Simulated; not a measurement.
# Tl3S3As, PBE: a self-consistent calculation at fixed positions

Program: an electronic-structure code (development build), plane waves with its own PAW datasets. The cell is a crystal's, with a point defect. It was generated, and needn't be a real material.

## Input

Lengths are in Å, energies in eV and positions fractional. Keys for the starting density, mixing and convergence are left out.

```yaml
crystal:
  lattice:
    - [6.263848, 0.003124, 0.146575]
    - [-1.709878, 5.696321, -0.020238]
    - [-1.583394, -2.126764, 5.528865]
  atoms:
    - { symbol: Tl, position: [0.007794, 0.998299, 0.631511] }
    - { symbol: Tl, position: [0.593968, 0.977114, 0.96223] }
    - { symbol: Tl, position: [0.978065, 0.581468, 0.983398] }
    - { symbol: S, position: [0.460358, 0.447075, 0.456662] }
    - { symbol: S, position: [0.418357, 0.437603, 0.091183] }
    - { symbol: S, position: [0.058269, 0.423617, 0.422844] }
    - { symbol: As, position: [0.424309, 0.08376, 0.435335] }
kpoints:
  mp_grid: { grid: [3, 4, 3], shift: [0.5, 0.0, 0.0] }
magnetization:
  spin_polarized: false
scf:
  occupations: { method: fermi_dirac }
  lower_state_search: "off"
hamiltonian:
  pseudopotentials: { kind: paw }
  xc: pbe
basis:
  ecutwfc: 420
```

## Result

- Free energy: -41894.3336 eV per cell, -5984.9048 eV per atom (its zero depends on the PAW datasets)
- Energy extrapolated to zero smearing: -41894.3202 eV per cell
- Valence electrons: 72
- k-points at the start of the run: 19
- Spin: not polarised

Electrons near each atom are the smooth valence density's integral over a sphere (radii in Å: Tl 1.40, S 1.32, As 1.40). The spheres may overlap, only waves up to 11 Å⁻¹ are summed, and the values aren't ionic charges.

| Atom | Electrons |
|---|---|
| Tl 1 | 11.16 |
| Tl 2 | 11.14 |
| Tl 3 | 11.15 |
| S 4 | 5.45 |
| S 5 | 5.23 |
| S 6 | 5.10 |
| As 7 | 14.14 |

Long-wave Fourier components of the smooth valence density, as its integral over the cell times exp(-iG·r), in electrons:

| h k l | d, Å | Re | Im |
|---|---|---|---|
| 1 0 0 | 5.650 | -3.65 | -4.41 |
| 0 0 1 | 5.572 | -3.21 | 0.06 |
| 0 1 0 | 5.329 | 10.1 | -5.31 |
| 1 -1 0 | 4.890 | -6.52 | -7.14 |
| 1 0 -1 | 4.874 | 8.02 | 0.86 |
| 0 1 -1 | 4.789 | -6.23 | 4.23 |
| 1 -1 1 | 3.736 | -13.7 | 12.6 |
| 1 -1 -1 | 3.618 | -7.84 | 3.12 |
| 1 1 -1 | 3.576 | -8.75 | -0.68 |
| 1 0 1 | 3.430 | -1.71 | 20.3 |
| 0 1 1 | 3.311 | -14.7 | 17.3 |
| 1 1 0 | 3.310 | -15.8 | 9.91 |
| 2 -1 0 | 3.000 | -0.89 | -1.76 |
| 2 0 -1 | 2.954 | -9.14 | -10.8 |

This state isn't known to be the ground state.
